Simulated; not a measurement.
# S4Sm2, revPBE +U with spin-orbit coupling: a self-consistent calculation at fixed positions

Program: an electronic-structure code (development build), plane waves with its own PAW datasets. The cell is a known structure type with other elements put in, at an estimated volume. It was generated, and needn't be a real material.

## Input

Lengths are in Å, energies in eV and positions fractional. Keys for the starting density, mixing and convergence are left out.

```yaml
crystal:
  lattice:
    - [4.039282, 0.0, 0.0]
    - [0.0, 4.039282, 0.0]
    - [0.0, 0.0, 8.241123]
  atoms:
    - { symbol: S, position: [0.0, 0.0, 0.0] }
    - { symbol: S, position: [0.5, 0.5, 0.0] }
    - { symbol: S, position: [0.5, 0.0, 0.63] }
    - { symbol: S, position: [0.0, 0.5, 0.37] }
    - { symbol: Sm, position: [0.5, 0.0, 0.27], spin: 5, spin_axis: [0.46583, 0.83888, 0.28157] }
    - { symbol: Sm, position: [0.0, 0.5, 0.73], spin: 5, spin_axis: [0.46583, 0.83888, 0.28157] }
kpoints:
  mp_grid: { grid: [5, 5, 3], shift: [0.0, 0.0, 0.5] }
magnetization:
  noncollinear: true
  spin_orbit: true
scf:
  occupations: { method: fermi_dirac }
hamiltonian:
  pseudopotentials: { kind: paw_fr }
  xc: revpbe
  hubbard:
    projectors: all-electron-ortho-atomic
    sites: [{ species: Sm, l: f, u_eff: 3.7 }]
basis:
  ecutwfc: 420
```

## Result

- Free energy: -20146.8191 eV per cell, -3357.8032 eV per atom (its zero depends on the PAW datasets)
- Energy extrapolated to zero smearing: -20146.7609 eV per cell
- Valence electrons: 56
- k-points at the start of the run: 38
- Spin: spinor wavefunctions
- Total spin moment of the cell: about (0.0, 0.0, 10.2) μB

Electrons near each atom are the smooth valence density's integral over a sphere (radii in Å: S 1.32, Sm 1.40). The spheres may overlap, only waves up to 11 Å⁻¹ are summed, and the values aren't ionic charges. The spin moments are the program's own, under a smooth weight round each atom that overlaps its neighbours', so an atom can show some of a neighbour's spin and they needn't add up to the total.

| Atom | Electrons | Spin moment (x, y, z), μB |
|---|---|---|
| S 1 | 5.13 | 0.00, 0.00, -0.01 |
| S 2 | 5.13 | 0.00, 0.00, -0.01 |
| S 3 | 5.33 | 0.00, 0.00, -0.08 |
| S 4 | 5.33 | 0.00, 0.00, -0.08 |
| Sm 5 | 13.54 | 0.00, 0.02, 4.92 |
| Sm 6 | 13.54 | 0.00, 0.02, 4.92 |

Eigenvalues of the Hubbard occupation matrices (spin and orbital together):

- Sm 5 4f: 0.00 0.00 0.00 0.01 0.01 0.01 0.01 0.03 0.24 1.00 1.00 1.00 1.00 1.00
- Sm 6 4f: 0.00 0.00 0.00 0.01 0.01 0.01 0.01 0.03 0.24 1.00 1.00 1.00 1.00 1.00

Long-wave Fourier components of the smooth valence density, as the integral over the cell of the density times exp(-iG·r), in electrons:

| h k l | d, Å | Re | Im |
|---|---|---|---|
| 0 0 1 | 8.241 | -0.33 | 0.00 |
| 0 0 2 | 4.121 | -14.2 | 0.00 |
| 0 1 1 | 3.627 | 0.00 | -14.9 |
| 0 1 -1 | 3.627 | 0.00 | 14.9 |
| 1 0 1 | 3.627 | 0.00 | 14.9 |
| 1 0 -1 | 3.627 | 0.00 | -14.9 |
| 0 1 2 | 2.885 | 0.00 | -0.87 |
| 0 1 -2 | 2.885 | 0.00 | 0.87 |
| 1 0 2 | 2.885 | 0.00 | 0.87 |
| 1 0 -2 | 2.885 | 0.00 | -0.87 |
| 1 1 0 | 2.856 | -16.6 | 0.00 |
| 1 -1 0 | 2.856 | -16.6 | 0.00 |
| 0 0 3 | 2.747 | 13.4 | 0.00 |
| 1 1 1 | 2.699 | 9.12 | 0.00 |

This state isn't known to be the ground state. An open f shell has many self-consistent states, and a run often ends in a higher one.
